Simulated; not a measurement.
# LiNi3N, r2SCAN: a self-consistent calculation at fixed positions

Program: an electronic-structure code (development build), plane waves with its own PAW datasets. The cell is a known structure type with other elements put in, at an estimated volume. It was generated, and needn't be a real material.

## Input

Lengths are in Å, energies in eV and positions fractional. Keys for the starting density, mixing and convergence are left out.

```yaml
crystal:
  lattice:
    - [3.600927, 0.0, 0.0]
    - [0.0, 3.600927, 0.0]
    - [0.0, 0.0, 3.600927]
  atoms:
    - { symbol: Li, position: [0.0, 0.0, 0.0] }
    - { symbol: Ni, position: [0.0, 0.5, 0.5] }
    - { symbol: Ni, position: [0.5, 0.0, 0.5] }
    - { symbol: Ni, position: [0.5, 0.5, 0.0] }
    - { symbol: "N", position: [0.5, 0.5, 0.5] }
kpoints:
  mp_grid: { grid: [5, 5, 5], shift: [0.0, 0.0, 0.0] }
magnetization:
  spin_polarized: false
scf:
  occupations: { method: fermi_dirac }
  lower_state_search: "off"
hamiltonian:
  pseudopotentials: { kind: paw }
  xc: r2scan
basis:
  ecutwfc: 500
```

## Result

- Free energy: -18126.3509 eV per cell, -3625.2702 eV per atom (its zero depends on the PAW datasets)
- Energy extrapolated to zero smearing: -18126.2874 eV per cell
- Valence electrons: 62
- k-points at the start of the run: 10
- Spin: not polarised

Electrons near each atom are the smooth valence density's integral over a sphere (radii in Å: Li 1.40, Ni 1.38, N 1.02). The spheres may overlap, only waves up to 11 Å⁻¹ are summed, and the values aren't ionic charges.

| Atom | Electrons |
|---|---|
| Li 1 | 3.32 |
| Ni 2 | 18.65 |
| Ni 3 | 18.65 |
| Ni 4 | 18.65 |
| N 5 | 5.55 |

Long-wave Fourier components of the smooth valence density, as its integral over the cell times exp(-iG·r), in electrons:

| h k l | d, Å | Re | Im |
|---|---|---|---|
| 0 0 1 | 3.601 | -16.3 | 0.00 |
| 0 1 0 | 3.601 | -16.3 | 0.00 |
| 1 0 0 | 3.601 | -16.3 | 0.00 |
| 0 1 1 | 2.546 | -7.95 | 0.00 |
| 0 1 -1 | 2.546 | -7.95 | 0.00 |
| 1 0 1 | 2.546 | -7.95 | 0.00 |
| 1 0 -1 | 2.546 | -7.95 | 0.00 |
| 1 1 0 | 2.546 | -7.95 | 0.00 |
| 1 -1 0 | 2.546 | -7.95 | 0.00 |
| 1 1 1 | 2.079 | 31.8 | 0.00 |
| 1 1 -1 | 2.079 | 31.8 | 0.00 |
| 1 -1 1 | 2.079 | 31.8 | 0.00 |
| 1 -1 -1 | 2.079 | 31.8 | 0.00 |
| 0 0 2 | 1.800 | 31.8 | 0.00 |

This state isn't known to be the ground state.
